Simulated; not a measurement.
# Ag2PbCl4, PBE: a self-consistent calculation at fixed positions

Program: an electronic-structure code (development build), plane waves with its own PAW datasets. The cell is a crystal's, with a point defect. It was generated, and needn't be a real material.

## Input

Lengths are in Å, energies in eV and positions fractional. Keys for the starting density, mixing and convergence are left out.

```yaml
crystal:
  lattice:
    - [5.325578, 0.007451, -0.014897]
    - [0.007451, 5.719451, 0.126524]
    - [-0.014897, 0.126524, 5.614568]
  atoms:
    - { symbol: Ag, position: [0.998224, 0.99981, 0.005789] }
    - { symbol: Pb, position: [0.025693, 0.500168, 0.505239] }
    - { symbol: Ag, position: [0.493969, 0.022909, 0.496178] }
    - { symbol: Cl, position: [0.252002, 0.272895, 0.214687] }
    - { symbol: Cl, position: [0.283867, 0.738177, 0.791174] }
    - { symbol: Cl, position: [0.727685, 0.740074, 0.223131] }
    - { symbol: Cl, position: [0.736835, 0.251273, 0.759431] }
kpoints:
  mp_grid: { grid: [4, 3, 3], shift: [0.0, 0.0, 0.5] }
magnetization:
  spin_polarized: false
scf:
  occupations: { method: fermi_dirac }
  lower_state_search: "off"
hamiltonian:
  pseudopotentials: { kind: paw }
  xc: pbe
basis:
  ecutwfc: 420
```

## Result

- Free energy: -31408.5122 eV per cell, -4486.9303 eV per atom (its zero depends on the PAW datasets)
- Energy extrapolated to zero smearing: -31408.5122 eV per cell
- Valence electrons: 80
- k-points at the start of the run: 19
- Spin: not polarised

Electrons near each atom are the smooth valence density's integral over a sphere (radii in Å: Ag 1.40, Pb 1.40, Cl 1.28). The spheres may overlap, only waves up to 11 Å⁻¹ are summed, and the values aren't ionic charges.

| Atom | Electrons |
|---|---|
| Ag 1 | 18.21 |
| Pb 2 | 12.10 |
| Ag 3 | 18.09 |
| Cl 4 | 6.37 |
| Cl 5 | 6.30 |
| Cl 6 | 6.31 |
| Cl 7 | 6.37 |

Long-wave Fourier components of the smooth valence density, as its integral over the cell times exp(-iG·r), in electrons:

| h k l | d, Å | Re | Im |
|---|---|---|---|
| 0 1 0 | 5.715 | 20.3 | -2.29 |
| 0 0 1 | 5.610 | -7.12 | -0.60 |
| 1 0 0 | 5.325 | 8.31 | -2.15 |
| 0 1 1 | 4.096 | 9.59 | 2.25 |
| 0 1 -1 | 3.917 | 8.96 | 3.44 |
| 1 1 0 | 3.902 | -8.95 | 2.74 |
| 1 -1 0 | 3.891 | -8.74 | 0.83 |
| 1 0 -1 | 3.873 | 19.9 | 1.60 |
| 1 0 1 | 3.852 | 19.6 | 0.56 |
| 1 -1 -1 | 3.250 | 34.8 | 17.3 |
| 1 1 1 | 3.244 | 34.3 | 12.1 |
| 1 1 -1 | 3.164 | 33.7 | -16.9 |
| 1 -1 1 | 3.147 | 34.0 | -13.3 |
| 0 2 0 | 2.858 | 18.2 | -3.39 |

This state isn't known to be the ground state.
